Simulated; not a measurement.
# Ce2MnN3, PBE: a self-consistent calculation at fixed positions

Program: an electronic-structure code (development build), plane waves with its own PAW datasets. The cell matches entry 1005058 of the Crystallography Open Database, at 1.010 times its volume per atom.

## Input

Lengths are in Å, energies in eV and positions fractional. Keys for the starting density, mixing and convergence are left out.

```yaml
crystal:
  lattice:
    - [0.0, 3.456075, 0.0]
    - [3.762542, 0.0, 0.0]
    - [1.881271, 1.728038, -6.250986]
  atoms:
    - { symbol: Ce, position: [0.35332, 0.35332, 0.29336] }
    - { symbol: Ce, position: [0.64668, 0.64668, 0.70664] }
    - { symbol: Mn, position: [0.0, 0.0, 0.0] }
    - { symbol: "N", position: [0.0, 0.5, 0.0] }
    - { symbol: "N", position: [0.1638, 0.1638, 0.6724] }
    - { symbol: "N", position: [0.8362, 0.8362, 0.3276] }
kpoints:
  mp_grid: { grid: [5, 5, 3], shift: [0.0, 0.5, 0.5] }
magnetization:
  spin_polarized: false
scf:
  occupations: { method: fermi_dirac }
  lower_state_search: "off"
hamiltonian:
  pseudopotentials: { kind: paw }
  xc: pbe
basis:
  ecutwfc: 420
```

## Result

- Free energy: -18209.3556 eV per cell, -3034.8926 eV per atom (its zero depends on the PAW datasets)
- Energy extrapolated to zero smearing: -18209.2527 eV per cell
- Valence electrons: 54
- k-points at the start of the run: 38
- Spin: not polarised

Electrons near each atom are the smooth valence density's integral over a sphere (radii in Å: Ce 1.40, Mn 1.40, N 1.02). The spheres may overlap, only waves up to 11 Å⁻¹ are summed, and the values aren't ionic charges.

| Atom | Electrons |
|---|---|
| Ce 1 | 9.46 |
| Ce 2 | 9.46 |
| Mn 3 | 15.38 |
| N 4 | 4.98 |
| N 5 | 4.82 |
| N 6 | 4.82 |

Long-wave Fourier components of the smooth valence density, as its integral over the cell times exp(-iG·r), in electrons:

| h k l | d, Å | Re | Im |
|---|---|---|---|
| 0 0 1 | 6.251 | 8.81 | 0.00 |
| 0 1 0 | 3.603 | 4.42 | 0.00 |
| 0 1 1 | 3.603 | 4.42 | 0.00 |
| 1 0 0 | 3.331 | 11.9 | 0.00 |
| 1 0 1 | 3.331 | 11.9 | 0.00 |
| 0 0 2 | 3.126 | 1.88 | 0.00 |
| 0 1 2 | 2.793 | 7.66 | 0.00 |
| 0 1 -1 | 2.793 | 7.66 | 0.00 |
| 1 0 2 | 2.660 | 13.1 | 0.00 |
| 1 0 -1 | 2.660 | 13.1 | 0.00 |
| 1 1 1 | 2.545 | 18.7 | 0.00 |
| 1 -1 0 | 2.545 | 18.7 | 0.00 |
| 1 1 0 | 2.357 | 2.00 | 0.00 |
| 1 1 2 | 2.357 | 2.00 | 0.00 |

This state isn't known to be the ground state.
